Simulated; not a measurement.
# Li8Cl8, PBE: a self-consistent calculation at fixed positions

Program: an electronic-structure code (development build), plane waves with its own PAW datasets. The cell is disordered. It was generated, and needn't be a real material.

## Input

Lengths are in Å, energies in eV and positions fractional. Keys for the starting density, mixing and convergence are left out.

```yaml
crystal:
  lattice:
    - [7.826334, -0.881574, -0.696001]
    - [-0.831304, 7.195606, -0.105311]
    - [-0.04069, 1.156333, 6.719112]
  atoms:
    - { symbol: Li, position: [0.669872, 0.946354, 0.351728] }
    - { symbol: Li, position: [0.612972, 0.155103, 0.749372] }
    - { symbol: Li, position: [0.787333, 0.556198, 0.907691] }
    - { symbol: Li, position: [0.45053, 0.689249, 0.078091] }
    - { symbol: Li, position: [0.924309, 0.087551, 0.051937] }
    - { symbol: Li, position: [0.275073, 0.390301, 0.83307] }
    - { symbol: Li, position: [0.565638, 0.31588, 0.216683] }
    - { symbol: Li, position: [0.001736, 0.102644, 0.637938] }
    - { symbol: Cl, position: [0.454056, 0.779251, 0.648126] }
    - { symbol: Cl, position: [0.101065, 0.772818, 0.23357] }
    - { symbol: Cl, position: [0.945942, 0.377607, 0.30489] }
    - { symbol: Cl, position: [0.220453, 0.166392, 0.326463] }
    - { symbol: Cl, position: [0.592819, 0.525119, 0.52821] }
    - { symbol: Cl, position: [0.333104, 0.03381, 0.031499] }
    - { symbol: Cl, position: [0.910838, 0.728927, 0.534118] }
    - { symbol: Cl, position: [0.172024, 0.788585, 0.796531] }
kpoints:
  mp_grid: { grid: [3, 3, 3], shift: [0.0, 0.0, 0.0] }
magnetization:
  spin_polarized: false
scf:
  occupations: { method: gaussian, width: 0.0704 }
  lower_state_search: "off"
hamiltonian:
  pseudopotentials: { kind: paw }
  xc: pbe
basis:
  ecutwfc: 420
```

## Result

- Free energy: -10280.8106 eV per cell, -642.5507 eV per atom (its zero depends on the PAW datasets)
- Energy extrapolated to zero smearing: -10280.7939 eV per cell
- Valence electrons: 80
- k-points at the start of the run: 14
- Spin: not polarised

Electrons near each atom are the smooth valence density's integral over a sphere (radii in Å: Li 1.40, Cl 1.28). The spheres may overlap, only waves up to 11 Å⁻¹ are summed, and the values aren't ionic charges.

| Atom | Electrons |
|---|---|
| Li 1 | 2.30 |
| Li 2 | 2.30 |
| Li 3 | 2.25 |
| Li 4 | 2.27 |
| Li 5 | 2.34 |
| Li 6 | 2.21 |
| Li 7 | 2.38 |
| Li 8 | 2.34 |
| Cl 9 | 6.18 |
| Cl 10 | 6.11 |
| Cl 11 | 6.12 |
| Cl 12 | 6.17 |
| Cl 13 | 6.18 |
| Cl 14 | 6.15 |
| Cl 15 | 6.13 |
| Cl 16 | 6.15 |

Long-wave Fourier components of the smooth valence density, as its integral over the cell times exp(-iG·r), in electrons:

| h k l | d, Å | Re | Im |
|---|---|---|---|
| 1 0 0 | 7.683 | 3.23 | -8.68 |
| 0 1 0 | 6.998 | 3.03 | 9.61 |
| 0 0 1 | 6.714 | -7.16 | -3.98 |
| 1 -1 0 | 5.816 | -1.02 | -12.6 |
| 1 0 -1 | 5.269 | -0.52 | -0.98 |
| 0 1 1 | 5.206 | -3.62 | -4.89 |
| 1 0 1 | 4.866 | -2.46 | -17.3 |
| 1 -1 -1 | 4.826 | -4.66 | -1.42 |
| 1 1 0 | 4.706 | 3.29 | -9.99 |
| 0 1 -1 | 4.550 | 17.2 | -3.65 |
| 1 -1 1 | 4.064 | -10.5 | -2.98 |
| 1 1 1 | 3.930 | 0.20 | 6.75 |
| 2 0 0 | 3.841 | 5.21 | -1.22 |
| 1 1 -1 | 3.781 | 3.44 | -4.53 |

This state isn't known to be the ground state.
